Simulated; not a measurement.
# OHgK3, PBE: a self-consistent calculation at fixed positions

Program: an electronic-structure code (development build), plane waves with its own PAW datasets. The system is an isolated atom, molecule or cluster in a periodic box.

## Input

Lengths are in Å, energies in eV and positions fractional. Keys for the starting density, mixing and convergence are left out.

```yaml
crystal:
  lattice:
    - [16.699964, 0.0, 0.0]
    - [0.0, 16.699964, 0.0]
    - [0.0, 0.0, 16.699964]
  atoms:
    - { symbol: O, position: [0.5, 0.5, 0.5] }
    - { symbol: Hg, position: [0.5, 0.5, 0.618181931] }
    - { symbol: K, position: [0.5, 0.5, 0.339242162] }
    - { symbol: K, position: [0.381513547, 0.381513547, 0.474741674] }
    - { symbol: K, position: [0.381513547, 0.618486453, 0.474741674] }
kpoints:
  mp_grid: { grid: [1, 1, 1], shift: [0.0, 0.0, 0.0] }
magnetization:
  spin_polarized: true
scf:
  occupations: { method: fermi_dirac, width: 0.0179 }
hamiltonian:
  pseudopotentials: { kind: paw }
  xc: pbe
basis:
  ecutwfc: 420
```

## Result

- Free energy: -18991.6899 eV per cell, -3798.3380 eV per atom (its zero depends on the PAW datasets)
- Energy extrapolated to zero smearing: -18991.6899 eV per cell
- Valence electrons: 53
- k-points at the start of the run: 1
- Spin: collinear
- Total spin moment of the cell: about 1.0 μB

Electrons near each atom are the smooth valence density's integral over a sphere (radii in Å: O 0.95, Hg 1.40, K 1.40). The spheres may overlap, only waves up to 11 Å⁻¹ are summed, and the values aren't ionic charges. The spin moments are the program's own, from other spheres that don't overlap.

| Atom | Electrons | Spin moment, μB |
|---|---|---|
| O 1 | 5.54 | 0.18 |
| Hg 2 | 18.68 | 0.04 |
| K 3 | 7.82 | 0.01 |
| K 4 | 7.80 | 0.01 |
| K 5 | 7.80 | 0.01 |

Long-wave Fourier components of the smooth valence density, as its integral over the cell times exp(-iG·r), in electrons:

| h k l | d, Å | Re | Im |
|---|---|---|---|
| 0 0 1 | 16.700 | -42.3 | 3.41 |
| 0 1 0 | 16.700 | -47.5 | 0.00 |
| 1 0 0 | 16.700 | -47.3 | -11.7 |
| 0 1 1 | 11.809 | 37.2 | -4.14 |
| 0 1 -1 | 11.809 | 37.2 | 4.14 |
| 1 0 1 | 11.809 | 35.1 | 6.90 |
| 1 0 -1 | 11.809 | 39.1 | 15.3 |
| 1 1 0 | 11.809 | 43.2 | 8.49 |
| 1 -1 0 | 11.809 | 43.2 | 8.49 |
| 1 1 1 | 9.642 | -31.9 | -3.36 |
| 1 1 -1 | 9.642 | -34.8 | -12.8 |
| 1 -1 1 | 9.642 | -31.9 | -3.36 |
| 1 -1 -1 | 9.642 | -34.8 | -12.8 |
| 0 0 2 | 8.350 | 19.1 | -6.33 |

This state isn't known to be the ground state.
